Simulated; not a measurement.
# NdNi5, r2SCAN +U: a self-consistent calculation at fixed positions

Program: an electronic-structure code (development build), plane waves with its own PAW datasets. The cell is a slab in vacuum. It was generated, and needn't be a real material.

## Input

Lengths are in Å, energies in eV and positions fractional. Keys for the starting density, mixing and convergence are left out.

```yaml
crystal:
  lattice:
    - [4.833301, 0.0, 0.0]
    - [0.033159, 3.823366, 0.0]
    - [0.0, 0.0, 20.66493522]
  atoms:
    - { symbol: Nd, position: [0.242553, 0.009052, 0.51096306], spin: 3.0 }
    - { symbol: Ni, position: [0.775838, 0.964456, 0.58867522], spin: 2.0 }
    - { symbol: Ni, position: [0.806946, 0.974661, 0.44800034], spin: 2.0 }
    - { symbol: Ni, position: [0.528472, 0.532642, 0.42622425], spin: 2.0 }
    - { symbol: Ni, position: [0.004812, 0.536907, 0.41132478], spin: 2.0 }
    - { symbol: Ni, position: [0.794022, 0.464041, 0.51909934], spin: 2.0 }
kpoints:
  mp_grid: { grid: [4, 5, 1], shift: [0.0, 0.5, 0.0] }
magnetization:
  spin_polarized: true
scf:
  occupations: { method: cold, width: 0.0117 }
hamiltonian:
  pseudopotentials: { kind: paw }
  xc: r2scan
  hubbard:
    projectors: all-electron-ortho-atomic
    sites:
      - { species: Nd, l: f, u_eff: 5.1 }
      - { species: Ni, l: d, u_eff: 1.96 }
efield:
  axis: 3
  dipole_correction: true
basis:
  ecutwfc: 500
```

## Result

- Free energy: -36562.5279 eV per cell, -6093.7546 eV per atom (its zero depends on the PAW datasets)
- Energy extrapolated to zero smearing: -36562.5279 eV per cell
- Valence electrons: 104
- k-points at the start of the run: 11
- Spin: collinear
- Total spin moment of the cell: about 5.8 μB

Electrons near each atom are the smooth valence density's integral over a sphere (radii in Å: Nd 1.40, Ni 1.38). The spheres may overlap, only waves up to 11 Å⁻¹ are summed, and the values aren't ionic charges. The spin moments are the program's own, from other spheres that don't overlap.

| Atom | Electrons | Spin moment, μB |
|---|---|---|
| Nd 1 | 11.57 | 2.89 |
| Ni 2 | 17.31 | 0.88 |
| Ni 3 | 18.28 | 0.29 |
| Ni 4 | 17.70 | 0.77 |
| Ni 5 | 17.78 | 0.86 |
| Ni 6 | 17.93 | 0.17 |

Long-wave Fourier components of the smooth valence density, as the integral over the cell of the density times exp(-iG·r), in electrons:

| h k l | d, Å | Re | Im |
|---|---|---|---|
| 0 0 1 | 20.665 | -94.7 | -10.7 |
| 0 0 2 | 10.332 | 69.7 | 18.7 |
| 0 0 3 | 6.888 | -36.6 | -22.4 |
| 0 0 4 | 5.166 | 4.48 | 21.0 |
| 1 0 0 | 4.833 | 13.4 | 38.7 |
| 1 0 1 | 4.706 | -15.4 | -36.4 |
| 1 0 -1 | 4.706 | -8.17 | -33.9 |
| 1 0 2 | 4.378 | 13.2 | 27.1 |
| 1 0 -2 | 4.378 | 2.36 | 23.8 |
| 0 0 5 | 4.133 | 18.9 | -15.0 |
| 1 0 3 | 3.956 | -7.23 | -13.2 |
| 1 0 -3 | 3.956 | 1.45 | -11.5 |
| 0 1 0 | 3.823 | -6.13 | 8.32 |
| 0 1 1 | 3.760 | 7.95 | 8.95 |

A later search on this cell and these settings reached a lower state, so the state above isn't the ground state. An open f shell has many self-consistent states, and a run often ends in a higher one.
